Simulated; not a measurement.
# Pb3Ca, a composed functional: a self-consistent calculation at fixed positions

Program: an electronic-structure code (development build), plane waves with its own PAW datasets. The cell is a known structure type with other elements put in, at an estimated volume. It was generated, and needn't be a real material.

## Input

Lengths are in Å, energies in eV and positions fractional. Keys for the starting density, mixing and convergence are left out.

```yaml
crystal:
  lattice:
    - [4.781509, 0.0, 0.0]
    - [0.0, 4.781509, 0.0]
    - [0.0, 0.0, 4.781509]
  atoms:
    - { symbol: Pb, position: [0.0, 0.5, 0.5] }
    - { symbol: Pb, position: [0.5, 0.0, 0.5] }
    - { symbol: Pb, position: [0.5, 0.5, 0.0] }
    - { symbol: Ca, position: [0.0, 0.0, 0.0] }
kpoints:
  mp_grid: { grid: [2, 2, 2], shift: [0, 0, 0] }
magnetization:
  spin_polarized: false
scf:
  occupations: { method: fermi_dirac }
hamiltonian:
  pseudopotentials: { kind: paw }
  xc: { exchange: pbe, correlation: pbe, exx: { coeff: 0.107 } }
basis:
  ecutwfc: 420
```

## Result

The hybrid ran on the mesh above. Its free energy and density were then corrected to a 4×4×4 mesh, by adding the change that a PBE run showed between the two meshes.

- Free energy: -37538.3772 eV per cell, -9384.5943 eV per atom (its zero depends on the PAW datasets)
- Valence electrons: 52
- k-points at the start of the run: 4
- Spin: not polarised

Electrons near each atom are the smooth valence density's integral over a sphere (radii in Å: Pb 1.40, Ca 1.40). The spheres may overlap, only waves up to 11 Å⁻¹ are summed, and the values aren't ionic charges.

| Atom | Electrons |
|---|---|
| Pb 1 | 12.07 |
| Pb 2 | 12.07 |
| Pb 3 | 12.07 |
| Ca 4 | 8.46 |

Long-wave Fourier components of the smooth valence density, as its integral over the cell times exp(-iG·r), in electrons:

| h k l | d, Å | Re | Im |
|---|---|---|---|
| 0 0 1 | 4.782 | -3.09 | 0.00 |
| 0 1 0 | 4.782 | -3.09 | 0.00 |
| 1 0 0 | 4.782 | -3.09 | 0.00 |
| 0 1 1 | 3.381 | -2.33 | 0.00 |
| 0 1 -1 | 3.381 | -2.33 | 0.00 |
| 1 0 1 | 3.381 | -2.33 | 0.00 |
| 1 0 -1 | 3.381 | -2.33 | 0.00 |
| 1 1 0 | 3.381 | -2.33 | 0.00 |
| 1 -1 0 | 3.381 | -2.33 | 0.00 |
| 1 1 1 | 2.761 | 25.6 | 0.00 |
| 1 1 -1 | 2.761 | 25.6 | 0.00 |
| 1 -1 1 | 2.761 | 25.6 | 0.00 |
| 1 -1 -1 | 2.761 | 25.6 | 0.00 |
| 0 0 2 | 2.391 | 21.4 | 0.00 |

This state isn't known to be the ground state.
